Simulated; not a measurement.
# Ag6Na2O4, LDA: a self-consistent calculation at fixed positions

Program: an electronic-structure code (development build), plane waves with its own PAW datasets. The cell is a slab in vacuum. It was generated, and needn't be a real material.

## Input

Lengths are in Å, energies in eV and positions fractional. Keys for the starting density, mixing and convergence are left out.

```yaml
crystal:
  lattice:
    - [6.22633, 0.0, 0.0]
    - [0.041411, -6.05821, 0.0]
    - [0.0, 0.0, 16.138056]
  atoms:
    - { symbol: Ag, position: [0.295551, 0.296703, 0.212123] }
    - { symbol: Ag, position: [0.331111, 0.83073, 0.220048] }
    - { symbol: Ag, position: [0.084993, 0.016927, 0.054973] }
    - { symbol: Ag, position: [0.084922, 0.599147, 0.056091] }
    - { symbol: Ag, position: [0.539073, 0.56821, 0.043833] }
    - { symbol: Ag, position: [0.591991, 0.03169, 0.03727] }
    - { symbol: Na, position: [0.814813, 0.531827, 0.214936] }
    - { symbol: Na, position: [0.799875, 0.07285, 0.211326] }
    - { symbol: O, position: [0.605024, 0.317127, 0.276067] }
    - { symbol: O, position: [0.037549, 0.34079, 0.122717] }
    - { symbol: O, position: [0.588078, 0.818514, 0.137008] }
    - { symbol: O, position: [0.052888, 0.803622, 0.284624] }
kpoints:
  mp_grid: { grid: [3, 3, 1], shift: [0.5, 0.5, 0.0] }
magnetization:
  spin_polarized: false
scf:
  occupations: { method: fermi_dirac }
  lower_state_search: "off"
hamiltonian:
  pseudopotentials: { kind: paw }
  xc: lda
basis:
  ecutwfc: 420
```

## Result

- Free energy: -49889.1012 eV per cell, -4157.4251 eV per atom (its zero depends on the PAW datasets)
- Energy extrapolated to zero smearing: -49888.9069 eV per cell
- Valence electrons: 156
- k-points at the start of the run: 5
- Spin: not polarised

Electrons near each atom are the smooth valence density's integral over a sphere (radii in Å: Ag 1.40, Na 1.40, O 0.95). The spheres may overlap, only waves up to 11 Å⁻¹ are summed, and the values aren't ionic charges.

| Atom | Electrons |
|---|---|
| Ag 1 | 17.92 |
| Ag 2 | 18.06 |
| Ag 3 | 17.95 |
| Ag 4 | 18.22 |
| Ag 5 | 17.91 |
| Ag 6 | 17.96 |
| Na 7 | 8.48 |
| Na 8 | 8.42 |
| O 9 | 5.39 |
| O 10 | 5.56 |
| O 11 | 5.54 |
| O 12 | 5.37 |

Long-wave Fourier components of the smooth valence density, as its integral over the cell times exp(-iG·r), in electrons:

| h k l | d, Å | Re | Im |
|---|---|---|---|
| 0 0 1 | 16.138 | 88.9 | -96.4 |
| 0 0 2 | 8.069 | -0.61 | -69.6 |
| 1 0 0 | 6.226 | -7.22 | -16.6 |
| 0 1 0 | 6.058 | 5.81 | 9.00 |
| 1 0 1 | 5.809 | -18.1 | -1.56 |
| 1 0 -1 | 5.809 | 11.9 | -9.50 |
| 0 1 1 | 5.672 | 5.42 | 6.71 |
| 0 1 -1 | 5.672 | 2.50 | 11.5 |
| 0 0 3 | 5.379 | 8.08 | -10.8 |
| 1 0 2 | 4.929 | -6.34 | 9.26 |
| 1 0 -2 | 4.929 | 11.6 | 11.2 |
| 0 1 2 | 4.845 | 5.62 | 8.94 |
| 0 1 -2 | 4.845 | -2.28 | 11.4 |
| 1 1 0 | 4.357 | 3.34 | 0.87 |

This state isn't known to be the ground state.
